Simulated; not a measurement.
# O3PbTi, r2SCAN with spin-orbit coupling: a self-consistent calculation at fixed positions

Program: an electronic-structure code (development build), plane waves with its own PAW datasets. The cell is strained, with displaced atoms. It was generated, and needn't be a real material.

## Input

Lengths are in Å, energies in eV and positions fractional. Keys for the starting density, mixing and convergence are left out.

```yaml
crystal:
  lattice:
    - [3.95165214, -0.02294386, -0.01765044]
    - [-0.02294386, 4.0180561, -0.06630516]
    - [-0.01869439, -0.07022684, 4.17689849]
  atoms:
    - { symbol: O, position: [0.49592168, 0.00177058, 0.62063256] }
    - { symbol: O, position: [0.0104418, 0.49661744, 0.62375398] }
    - { symbol: O, position: [0.49624133, 0.49412769, 0.13404394] }
    - { symbol: Pb, position: [0.99766147, 0.00412202, 0.99779923] }
    - { symbol: Ti, position: [0.50693273, 0.4977881, 0.5292087], spin: 1, spin_axis: [-0.00447, -0.01681, 0.99985] }
kpoints:
  mp_grid: { grid: [5, 5, 4], shift: [0.0, 0.0, 0.5] }
magnetization:
  noncollinear: true
  spin_orbit: true
scf:
  occupations: { method: fermi_dirac }
hamiltonian:
  pseudopotentials: { kind: paw_fr }
  xc: r2scan
basis:
  ecutwfc: 500
```

## Result

- Free energy: -16101.0965 eV per cell, -3220.2193 eV per atom (its zero depends on the PAW datasets)
- Energy extrapolated to zero smearing: -16101.0965 eV per cell
- Valence electrons: 44
- k-points at the start of the run: 100
- Spin: spinor wavefunctions, with every site's spin moment under 0.01 μB

Electrons near each atom are the smooth valence density's integral over a sphere (radii in Å: O 0.95, Pb 1.40, Ti 1.40). The spheres may overlap, only waves up to 11 Å⁻¹ are summed, and the values aren't ionic charges.

| Atom | Electrons |
|---|---|
| O 1 | 5.70 |
| O 2 | 5.71 |
| O 3 | 5.80 |
| Pb 4 | 11.81 |
| Ti 5 | 12.16 |

Long-wave Fourier components of the smooth valence density, as the integral over the cell of the density times exp(-iG·r), in electrons:

| h k l | d, Å | Re | Im |
|---|---|---|---|
| 0 0 1 | 4.175 | -3.07 | 5.06 |
| 0 1 0 | 4.016 | -4.32 | -0.72 |
| 1 0 0 | 3.951 | -4.32 | -0.09 |
| 0 1 -1 | 2.944 | 11.2 | -2.16 |
| 1 0 -1 | 2.883 | 11.0 | -2.13 |
| 1 0 1 | 2.857 | 11.2 | 2.17 |
| 0 1 1 | 2.847 | 10.9 | 1.92 |
| 1 -1 0 | 2.833 | 9.47 | 0.05 |
| 1 1 0 | 2.800 | 9.35 | 0.12 |
| 1 -1 1 | 2.363 | 7.62 | -6.51 |
| 1 1 -1 | 2.358 | 7.59 | 7.06 |
| 1 -1 -1 | 2.326 | 7.67 | 7.16 |
| 1 1 1 | 2.294 | 7.53 | -6.50 |
| 0 0 2 | 2.087 | 9.11 | -11.4 |

This state isn't known to be the ground state.
